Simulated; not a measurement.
# Er4O8Na4, PBE: a self-consistent calculation at fixed positions

Program: an electronic-structure code (development build), plane waves with its own PAW datasets. The cell matches entry 1533712 of the Crystallography Open Database, at 1.017 times its volume per atom.

## Input

Lengths are in Å, energies in eV and positions fractional. Keys for the starting density, mixing and convergence are left out.

```yaml
crystal:
  lattice:
    - [4.99038799, 6.60582892, 0.0]
    - [4.99038799, -6.60582892, 0.0]
    - [5.06229487, 0.0, -3.32365683]
  atoms:
    - { symbol: Er, position: [0.317, 0.683, 0.75], spin: 3.0 }
    - { symbol: Er, position: [0.683, 0.317, 0.25], spin: 3.0 }
    - { symbol: O, position: [0.291, 0.177, 0.744], spin: 0.0 }
    - { symbol: O, position: [0.823, 0.709, 0.756], spin: 0.0 }
    - { symbol: O, position: [0.709, 0.823, 0.256], spin: 0.0 }
    - { symbol: O, position: [0.177, 0.291, 0.244], spin: 0.0 }
    - { symbol: Na, position: [0.572, 0.428, 0.75], spin: 0.0 }
    - { symbol: Na, position: [0.428, 0.572, 0.25], spin: 0.0 }
    - { symbol: O, position: [0.563, 0.949, 0.692], spin: 0.0 }
    - { symbol: O, position: [0.051, 0.437, 0.808], spin: 0.0 }
    - { symbol: O, position: [0.437, 0.051, 0.308], spin: 0.0 }
    - { symbol: O, position: [0.949, 0.563, 0.192], spin: 0.0 }
    - { symbol: Er, position: [0.057, 0.943, 0.75], spin: 3.0 }
    - { symbol: Er, position: [0.943, 0.057, 0.25], spin: 3.0 }
    - { symbol: Na, position: [0.811, 0.189, 0.75], spin: 0.0 }
    - { symbol: Na, position: [0.189, 0.811, 0.25], spin: 0.0 }
kpoints:
  mp_grid: { grid: [4, 4, 5], shift: [0.5, 0.5, 0.0] }
magnetization:
  spin_polarized: true
scf:
  occupations: { method: gaussian, width: 0.2551 }
hamiltonian:
  pseudopotentials: { kind: paw }
  xc: pbe
basis:
  ecutwfc: 420
```

## Result

- Free energy: -58856.2862 eV per cell, -3678.5179 eV per atom (its zero depends on the PAW datasets)
- Energy extrapolated to zero smearing: -58856.2729 eV per cell
- Valence electrons: 172
- k-points at the start of the run: 40 (the crystal's symmetry wasn't imposed)
- Spin: collinear
- Total spin moment of the cell: about 12.0 μB

Electrons near each atom are the smooth valence density's integral over a sphere (radii in Å: Er 1.40, O 0.95, Na 1.40). The spheres may overlap, only waves up to 11 Å⁻¹ are summed, and the values aren't ionic charges. The spin moments are the program's own, from other spheres that don't overlap.

| Atom | Electrons | Spin moment, μB |
|---|---|---|
| Er 1 | 20.11 | 2.87 |
| Er 2 | 20.11 | 2.87 |
| O 3 | 5.67 | 0.04 |
| O 4 | 5.67 | 0.04 |
| O 5 | 5.67 | 0.04 |
| O 6 | 5.67 | 0.04 |
| Na 7 | 8.42 | 0.00 |
| Na 8 | 8.42 | 0.00 |
| O 9 | 5.69 | 0.05 |
| O 10 | 5.69 | 0.05 |
| O 11 | 5.69 | 0.05 |
| O 12 | 5.69 | 0.05 |
| Er 13 | 20.06 | 2.86 |
| Er 14 | 20.06 | 2.86 |
| Na 15 | 8.39 | 0.00 |
| Na 16 | 8.39 | 0.00 |

Long-wave Fourier components of the smooth valence density, as its integral over the cell times exp(-iG·r), in electrons:

| h k l | d, Å | Re | Im |
|---|---|---|---|
| 1 -1 0 | 6.606 | 1.80 | 0.00 |
| 0 1 1 | 5.147 | -33.0 | 0.00 |
| 1 0 1 | 5.147 | 33.0 | 0.00 |
| 0 1 0 | 5.060 | 13.6 | 0.00 |
| 1 0 0 | 5.060 | 13.6 | 0.00 |
| 0 2 1 | 3.981 | 1.81 | 0.00 |
| 2 0 1 | 3.981 | -1.81 | 0.00 |
| 1 -2 -1 | 3.459 | -9.41 | 0.01 |
| 2 -1 1 | 3.459 | 9.41 | 0.01 |
| 1 -2 0 | 3.432 | 29.1 | 0.01 |
| 2 -1 0 | 3.432 | 29.1 | -0.01 |
| 2 -2 0 | 3.303 | 3.40 | 0.00 |
| 1 -1 1 | 2.969 | -0.56 | 0.00 |
| 1 -1 -1 | 2.969 | 0.56 | 0.00 |

This state isn't known to be the ground state. An open f shell has many self-consistent states, and a run often ends in a higher one.
